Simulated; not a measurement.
# OsTi, r2SCAN: a self-consistent calculation at fixed positions

Program: an electronic-structure code (development build), plane waves with its own PAW datasets. The cell matches entry 1523502 of the Crystallography Open Database, at 0.989 times its volume per atom.

## Input

Lengths are in Å, energies in eV and positions fractional. Keys for the starting density, mixing and convergence are left out.

```yaml
crystal:
  lattice:
    - [3.059122, 0.0, 0.0]
    - [0.0, 3.059122, 0.0]
    - [0.0, 0.0, 3.059122]
  atoms:
    - { symbol: Os, position: [0.0, 0.0, 0.0] }
    - { symbol: Ti, position: [0.5, 0.5, 0.5] }
kpoints:
  mp_grid: { grid: [6, 6, 6], shift: [0.0, 0.0, 0.0] }
magnetization:
  spin_polarized: false
scf:
  occupations: { method: cold, width: 0.0224 }
  lower_state_search: "off"
hamiltonian:
  pseudopotentials: { kind: paw }
  xc: r2scan
basis:
  ecutwfc: 500
```

## Result

- Free energy: -13903.6084 eV per cell, -6951.8042 eV per atom (its zero depends on the PAW datasets)
- Energy extrapolated to zero smearing: -13903.6083 eV per cell
- Valence electrons: 28
- k-points at the start of the run: 20
- Spin: not polarised

Electrons near each atom are the smooth valence density's integral over a sphere (radii in Å: Os 1.40, Ti 1.40). The spheres may overlap, only waves up to 11 Å⁻¹ are summed, and the values aren't ionic charges.

| Atom | Electrons |
|---|---|
| Os 1 | 15.07 |
| Ti 2 | 11.39 |

Long-wave Fourier components of the smooth valence density, as its integral over the cell times exp(-iG·r), in electrons:

| h k l | d, Å | Re | Im |
|---|---|---|---|
| 0 0 1 | 3.059 | 1.89 | 0.00 |
| 0 1 0 | 3.059 | 1.89 | 0.00 |
| 1 0 0 | 3.059 | 1.89 | 0.00 |
| 0 1 1 | 2.163 | 11.1 | 0.00 |
| 0 1 -1 | 2.163 | 11.1 | 0.00 |
| 1 0 1 | 2.163 | 11.1 | 0.00 |
| 1 0 -1 | 2.163 | 11.1 | 0.00 |
| 1 1 0 | 2.163 | 11.1 | 0.00 |
| 1 -1 0 | 2.163 | 11.1 | 0.00 |
| 1 1 1 | 1.766 | -0.09 | 0.00 |
| 1 1 -1 | 1.766 | -0.09 | 0.00 |
| 1 -1 1 | 1.766 | -0.09 | 0.00 |
| 1 -1 -1 | 1.766 | -0.09 | 0.00 |
| 0 0 2 | 1.530 | 5.73 | 0.00 |

This state isn't known to be the ground state.
